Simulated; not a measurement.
# Br4PdNa2, a composed functional: a self-consistent calculation at fixed positions

Program: an electronic-structure code (development build), plane waves with its own PAW datasets. The cell is a known structure type with other elements put in, at an estimated volume. It was generated, and needn't be a real material.

## Input

Lengths are in Å, energies in eV and positions fractional. Keys for the starting density, mixing and convergence are left out.

```yaml
crystal:
  lattice:
    - [7.126065, 0.0, 0.0]
    - [0.0, 7.126065, 0.0]
    - [0.0, 0.0, 4.144448]
  atoms:
    - { symbol: Br, position: [0.23323, 0.23323, 0.0] }
    - { symbol: Br, position: [0.76677, 0.23323, 0.0] }
    - { symbol: Br, position: [0.76677, 0.76677, 0.0] }
    - { symbol: Br, position: [0.23323, 0.76677, 0.0] }
    - { symbol: Pd, position: [0.0, 0.0, 0.0] }
    - { symbol: Na, position: [0.5, 0.0, 0.5] }
    - { symbol: Na, position: [0.0, 0.5, 0.5] }
kpoints:
  mp_grid: { grid: [2, 2, 3], shift: [0, 0, 0] }
magnetization:
  spin_polarized: false
scf:
  occupations: { method: cold, width: 0.0137 }
hamiltonian:
  pseudopotentials: { kind: paw }
  xc: { exchange: pbesol, correlation: pbesol, exx: { coeff: 0.073 } }
basis:
  ecutwfc: 420
```

## Result

The hybrid ran on the mesh above. Its free energy and density were then corrected to a 3×3×4 mesh, by adding the change that a PBEsol run showed between the two meshes.

- Free energy: -20836.8815 eV per cell, -2976.6974 eV per atom (its zero depends on the PAW datasets)
- Valence electrons: 64
- k-points at the start of the run: 6
- Spin: not polarised

Electrons near each atom are the smooth valence density's integral over a sphere (radii in Å: Br 1.40, Pd 1.40, Na 1.40). The spheres may overlap, only waves up to 11 Å⁻¹ are summed, and the values aren't ionic charges.

| Atom | Electrons |
|---|---|
| Br 1 | 6.17 |
| Br 2 | 6.17 |
| Br 3 | 6.17 |
| Br 4 | 6.17 |
| Pd 5 | 17.60 |
| Na 6 | 8.12 |
| Na 7 | 8.12 |

Long-wave Fourier components of the smooth valence density, as its integral over the cell times exp(-iG·r), in electrons:

| h k l | d, Å | Re | Im |
|---|---|---|---|
| 0 1 0 | 7.126 | 19.1 | 0.00 |
| 1 0 0 | 7.126 | 19.1 | 0.00 |
| 1 1 0 | 5.039 | -0.07 | 0.00 |
| 1 -1 0 | 5.039 | -0.07 | 0.00 |
| 0 0 1 | 4.144 | 17.0 | 0.00 |
| 0 1 1 | 3.583 | 14.6 | 0.00 |
| 0 1 -1 | 3.583 | 14.6 | 0.00 |
| 1 0 1 | 3.583 | 14.6 | 0.00 |
| 1 0 -1 | 3.583 | 14.6 | 0.00 |
| 0 2 0 | 3.563 | 12.4 | 0.00 |
| 2 0 0 | 3.563 | 12.4 | 0.00 |
| 1 1 1 | 3.201 | 25.7 | 0.00 |
| 1 1 -1 | 3.201 | 25.7 | 0.00 |
| 1 -1 1 | 3.201 | 25.7 | 0.00 |

This state isn't known to be the ground state.
